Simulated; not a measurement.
# BiRh, PBE +U with spin-orbit coupling: a self-consistent calculation at fixed positions

Program: an electronic-structure code (development build), plane waves with its own PAW datasets. The cell is a known structure type with other elements put in, at an estimated volume. It was generated, and needn't be a real material.

## Input

Lengths are in Å, energies in eV and positions fractional. Keys for the starting density, mixing and convergence are left out.

```yaml
crystal:
  lattice:
    - [3.420675, 0.0, 0.0]
    - [0.0, 3.420675, 0.0]
    - [0.0, 0.0, 3.420675]
  atoms:
    - { symbol: Bi, position: [0.5, 0.5, 0.5] }
    - { symbol: Rh, position: [0.0, 0.0, 0.0], spin: 1, spin_axis: [1.0, 0.0, 0.0] }
kpoints:
  mp_grid: { grid: [5, 5, 5], shift: [0.5, 0.5, 0.5] }
magnetization:
  noncollinear: true
  spin_orbit: true
scf:
  occupations: { method: cold, width: 0.1039 }
hamiltonian:
  pseudopotentials: { kind: paw_fr }
  xc: pbe
  hubbard:
    projectors: all-electron-ortho-atomic
    sites: [{ species: Rh, l: d, u_eff: 3.36 }]
basis:
  ecutwfc: 420
```

## Result

- Free energy: -18840.7520 eV per cell, -9420.3760 eV per atom (its zero depends on the PAW datasets)
- Energy extrapolated to zero smearing: -18840.7529 eV per cell
- Valence electrons: 32
- k-points at the start of the run: 18
- Spin: spinor wavefunctions
- Total spin moment of the cell: about (0.1, 0.0, 0.0) μB

Electrons near each atom are the smooth valence density's integral over a sphere (radii in Å: Bi 1.40, Rh 1.40). The spheres may overlap, only waves up to 11 Å⁻¹ are summed, and the values aren't ionic charges. The spin moments are the program's own, under a smooth weight round each atom that overlaps its neighbours', so an atom can show some of a neighbour's spin and they needn't add up to the total.

| Atom | Electrons | Spin moment (x, y, z), μB |
|---|---|---|
| Bi 1 | 12.86 | 0.00, 0.00, 0.00 |
| Rh 2 | 16.22 | 0.05, 0.00, 0.00 |

Eigenvalues of the Hubbard occupation matrices (spin and orbital together):

- Rh 2 4d: 0.79 0.79 0.83 0.84 0.84 0.85 0.94 0.94 0.95 0.95

Long-wave Fourier components of the smooth valence density, as the integral over the cell of the density times exp(-iG·r), in electrons:

| h k l | d, Å | Re | Im |
|---|---|---|---|
| 0 0 1 | 3.421 | 2.98 | 0.00 |
| 0 1 0 | 3.421 | 2.98 | 0.00 |
| 1 0 0 | 3.421 | 2.98 | 0.00 |
| 0 1 1 | 2.419 | 14.7 | 0.00 |
| 0 1 -1 | 2.419 | 14.7 | 0.00 |
| 1 0 1 | 2.419 | 14.7 | 0.00 |
| 1 0 -1 | 2.419 | 14.7 | 0.00 |
| 1 1 0 | 2.419 | 14.7 | 0.00 |
| 1 -1 0 | 2.419 | 14.7 | 0.00 |
| 1 1 1 | 1.975 | 2.28 | 0.00 |
| 1 1 -1 | 1.975 | 2.28 | 0.00 |
| 1 -1 1 | 1.975 | 2.28 | 0.00 |
| 1 -1 -1 | 1.975 | 2.28 | 0.00 |
| 0 0 2 | 1.710 | 8.26 | 0.00 |

This state isn't known to be the ground state.
